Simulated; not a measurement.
# PdCs2I6, a composed functional: a self-consistent calculation at fixed positions

Program: an electronic-structure code (development build), plane waves with its own PAW datasets. The cell is strained, with displaced atoms. It was generated, and needn't be a real material.

## Input

Lengths are in Å, energies in eV and positions fractional. Keys for the starting density, mixing and convergence are left out.

```yaml
crystal:
  lattice:
    - [-4.571433, 4.527116, 4.847783]
    - [4.453262, -4.609061, 4.812549]
    - [4.581941, 4.619569, -4.927484]
  atoms:
    - { symbol: Pd, position: [0.022728, 0.983731, 0.996785] }
    - { symbol: Cs, position: [0.773003, 0.275875, 0.517345] }
    - { symbol: Cs, position: [0.307935, 0.786441, 0.494444] }
    - { symbol: I, position: [0.777602, 0.765953, 0.572167] }
    - { symbol: I, position: [0.801499, 0.243524, 0.01576] }
    - { symbol: I, position: [0.200895, 0.199686, 0.4104] }
    - { symbol: I, position: [0.205191, 0.812657, 0.996121] }
    - { symbol: I, position: [0.654476, 0.621688, 0.989068] }
    - { symbol: I, position: [0.345073, 0.381641, 0.008336] }
kpoints:
  mp_grid: { grid: [3, 3, 3], shift: [0.0, 0.0, 0.5] }
magnetization:
  spin_polarized: false
scf:
  occupations: { method: fermi_dirac, width: 0.1138 }
  lower_state_search: "off"
hamiltonian:
  pseudopotentials: { kind: paw }
  xc: { exchange: r2scan, correlation: pbesol }
basis:
  ecutwfc: 500
```

## Result

- Free energy: -63619.7908 eV per cell, -7068.8656 eV per atom (its zero depends on the PAW datasets)
- Energy extrapolated to zero smearing: -63619.7860 eV per cell
- Valence electrons: 138
- k-points at the start of the run: 14
- Spin: not polarised

Electrons near each atom are the smooth valence density's integral over a sphere (radii in Å: Pd 1.40, Cs 1.40, I 1.40). The spheres may overlap, only waves up to 11 Å⁻¹ are summed, and the values aren't ionic charges.

| Atom | Electrons |
|---|---|
| Pd 1 | 17.38 |
| Cs 2 | 6.68 |
| Cs 3 | 6.68 |
| I 4 | 15.11 |
| I 5 | 15.08 |
| I 6 | 15.11 |
| I 7 | 15.30 |
| I 8 | 15.00 |
| I 9 | 15.00 |

Long-wave Fourier components of the smooth valence density, as its integral over the cell times exp(-iG·r), in electrons:

| h k l | d, Å | Re | Im |
|---|---|---|---|
| 0 1 -1 | 6.698 | 11.4 | 1.19 |
| 1 0 -1 | 6.681 | 18.3 | -2.77 |
| 1 0 0 | 6.584 | 13.9 | -1.58 |
| 0 1 0 | 6.516 | 7.35 | 1.27 |
| 0 0 1 | 6.433 | 36.2 | -1.49 |
| 1 -1 0 | 6.420 | 35.5 | -8.01 |
| 1 1 -1 | 4.829 | 53.0 | 2.53 |
| 1 -1 1 | 4.573 | 5.79 | -6.66 |
| 1 -1 -1 | 4.517 | 2.76 | -6.24 |
| 1 1 -2 | 3.918 | 18.7 | -8.50 |
| 2 0 -1 | 3.869 | 13.7 | -5.95 |
| 0 2 -1 | 3.849 | 25.1 | 9.95 |
| 1 1 0 | 3.808 | 19.7 | -12.8 |
| 0 1 -2 | 3.797 | -9.80 | 0.26 |

This state isn't known to be the ground state.
